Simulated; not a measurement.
# CO2H4, a composed functional: a self-consistent calculation at fixed positions

Program: an electronic-structure code (development build), plane waves with its own PAW datasets. The system is an isolated atom, molecule or cluster in a periodic box.

## Input

Lengths are in Å, energies in eV and positions fractional. Keys for the starting density, mixing and convergence are left out.

```yaml
crystal:
  lattice:
    - [12.206152, 0.0, 0.0]
    - [0.0, 11.218443, 0.0]
    - [0.0, 0.0, 12.114222]
  atoms:
    - { symbol: C, position: [0.550750803, 0.513013899, 0.544576951] }
    - { symbol: O, position: [0.589887359, 0.545290441, 0.436757428] }
    - { symbol: O, position: [0.442221096, 0.570636081, 0.571756377] }
    - { symbol: H, position: [0.54566921, 0.429363919, 0.556755989] }
    - { symbol: H, position: [0.605379744, 0.552992205, 0.60238513] }
    - { symbol: H, position: [0.559034274, 0.484922344, 0.39761487] }
    - { symbol: H, position: [0.394620256, 0.506692852, 0.53148227] }
kpoints:
  mp_grid: { grid: [1, 1, 1], shift: [0, 0, 0] }
magnetization:
  spin_polarized: false
scf:
  occupations: { method: fermi_dirac }
hamiltonian:
  pseudopotentials: { kind: paw }
  xc: { exchange: pbesol, correlation: pbesol, exx: { coeff: 0.34 } }
basis:
  ecutwfc: 420
```

## Result

- Free energy: -1436.7045 eV per cell, -205.2435 eV per atom (its zero depends on the PAW datasets)
- Valence electrons: 20
- k-points at the start of the run: 1
- Spin: not polarised

Electrons near each atom are the smooth valence density's integral over a sphere (radii in Å: C 1.06, O 0.95, H 0.66). The spheres may overlap, only waves up to 11 Å⁻¹ are summed, and the values aren't ionic charges.

| Atom | Electrons |
|---|---|
| C 1 | 4.89 |
| O 2 | 6.02 |
| O 3 | 5.82 |
| H 4 | 1.09 |
| H 5 | 0.92 |
| H 6 | 1.24 |
| H 7 | 0.89 |

Long-wave Fourier components of the smooth valence density, as its integral over the cell times exp(-iG·r), in electrons:

| h k l | d, Å | Re | Im |
|---|---|---|---|
| 1 0 0 | 12.206 | -17.5 | 2.91 |
| 0 0 1 | 12.114 | -17.8 | 1.92 |
| 0 1 0 | 11.218 | -18.4 | 4.65 |
| 1 0 1 | 8.598 | 17.3 | -4.49 |
| 1 0 -1 | 8.598 | 13.8 | -0.71 |
| 1 1 0 | 8.260 | 16.0 | -6.88 |
| 1 -1 0 | 8.260 | 16.1 | 1.17 |
| 0 1 1 | 8.231 | 15.8 | -5.73 |
| 0 1 -1 | 8.231 | 17.0 | -2.45 |
| 1 1 1 | 6.824 | -15.3 | 8.39 |
| 1 1 -1 | 6.824 | -13.3 | 3.81 |
| 1 -1 1 | 6.824 | -16.6 | -0.04 |
| 1 -1 -1 | 6.824 | -12.2 | -1.97 |
| 2 0 0 | 6.103 | 11.1 | -4.43 |

This state isn't known to be the ground state.
